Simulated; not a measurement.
# Lu6CrSb2, PBE +U: a self-consistent calculation at fixed positions

Program: an electronic-structure code (development build), plane waves with its own PAW datasets. The cell is a known structure type with other elements put in, then strained and with its atoms displaced. It was generated, and needn't be a real material.

## Input

Lengths are in Å, energies in eV and positions fractional. Keys for the starting density, mixing and convergence are left out.

```yaml
crystal:
  lattice:
    - [3.86366, 6.656352, 0.060985]
    - [-3.892386, 6.672938, 0.19878]
    - [-0.074029, 0.080573, 4.293085]
  atoms:
    - { symbol: Lu, position: [0.234849, 0.757432, 0.998499] }
    - { symbol: Lu, position: [0.756303, 0.011137, 0.997125] }
    - { symbol: Lu, position: [0.004805, 0.236195, 0.997424] }
    - { symbol: Cr, position: [0.001687, 0.004768, 0.497127], spin: 3.0 }
    - { symbol: Lu, position: [0.610669, 0.393818, 0.503569] }
    - { symbol: Lu, position: [0.409466, 0.982531, 0.499314] }
    - { symbol: Lu, position: [0.996566, 0.607011, 0.482131] }
    - { symbol: Sb, position: [0.340528, 0.327143, 0.012117] }
    - { symbol: Sb, position: [0.652836, 0.674524, 0.004429] }
kpoints:
  mp_grid: { grid: [3, 3, 4], shift: [0.0, 0.0, 0.5] }
magnetization:
  spin_polarized: true
scf:
  occupations: { method: cold, width: 0.0117 }
hamiltonian:
  pseudopotentials: { kind: paw }
  xc: pbe
  hubbard:
    sites: [{ species: Cr, l: d, u_eff: 1.33 }]
    projectors: all-electron-ortho-atomic
basis:
  ecutwfc: 420
```

## Result

- Free energy: -104743.6622 eV per cell, -11638.1847 eV per atom (its zero depends on the PAW datasets)
- Energy extrapolated to zero smearing: -104743.6622 eV per cell
- Valence electrons: 194
- k-points at the start of the run: 18
- Spin: collinear
- Total spin moment of the cell: about -0.6 μB

Electrons near each atom are the smooth valence density's integral over a sphere (radii in Å: Lu 1.40, Cr 1.40, Sb 1.40). The spheres may overlap, only waves up to 11 Å⁻¹ are summed, and the values aren't ionic charges. The spin moments are the program's own, from other spheres that don't overlap.

| Atom | Electrons | Spin moment, μB |
|---|---|---|
| Lu 1 | 23.03 | -0.23 |
| Lu 2 | 23.04 | -0.24 |
| Lu 3 | 23.02 | -0.21 |
| Cr 4 | 13.35 | 2.78 |
| Lu 5 | 22.85 | -0.24 |
| Lu 6 | 22.85 | -0.23 |
| Lu 7 | 22.81 | -0.26 |
| Sb 8 | 13.34 | -0.02 |
| Sb 9 | 13.36 | -0.02 |

Eigenvalues of the Hubbard occupation matrices (spin up; spin down):

- Cr 4 3d: 0.78 0.82 0.83 0.83 0.85; 0.17 0.17 0.21 0.23 0.25

Long-wave Fourier components of the smooth valence density, as its integral over the cell times exp(-iG·r), in electrons:

| h k l | d, Å | Re | Im |
|---|---|---|---|
| 0 1 0 | 6.710 | 13.4 | 0.73 |
| 1 0 0 | 6.691 | 10.1 | 1.77 |
| 1 1 0 | 6.661 | 13.6 | -0.86 |
| 0 0 1 | 4.289 | 11.4 | -2.42 |
| 1 -1 0 | 3.876 | -13.9 | -3.22 |
| 1 2 0 | 3.859 | -8.23 | -8.91 |
| 2 1 0 | 3.848 | -8.01 | 7.10 |
| 0 1 1 | 3.697 | 13.6 | -1.04 |
| 1 1 1 | 3.670 | 14.1 | 4.89 |
| 1 0 -1 | 3.629 | 12.1 | -1.30 |
| 1 0 1 | 3.593 | 10.4 | -4.57 |
| 1 1 -1 | 3.545 | 10.8 | -0.61 |
| 0 1 -1 | 3.535 | 10.9 | -4.83 |
| 0 2 0 | 3.355 | 6.81 | -0.55 |

This state isn't known to be the ground state.
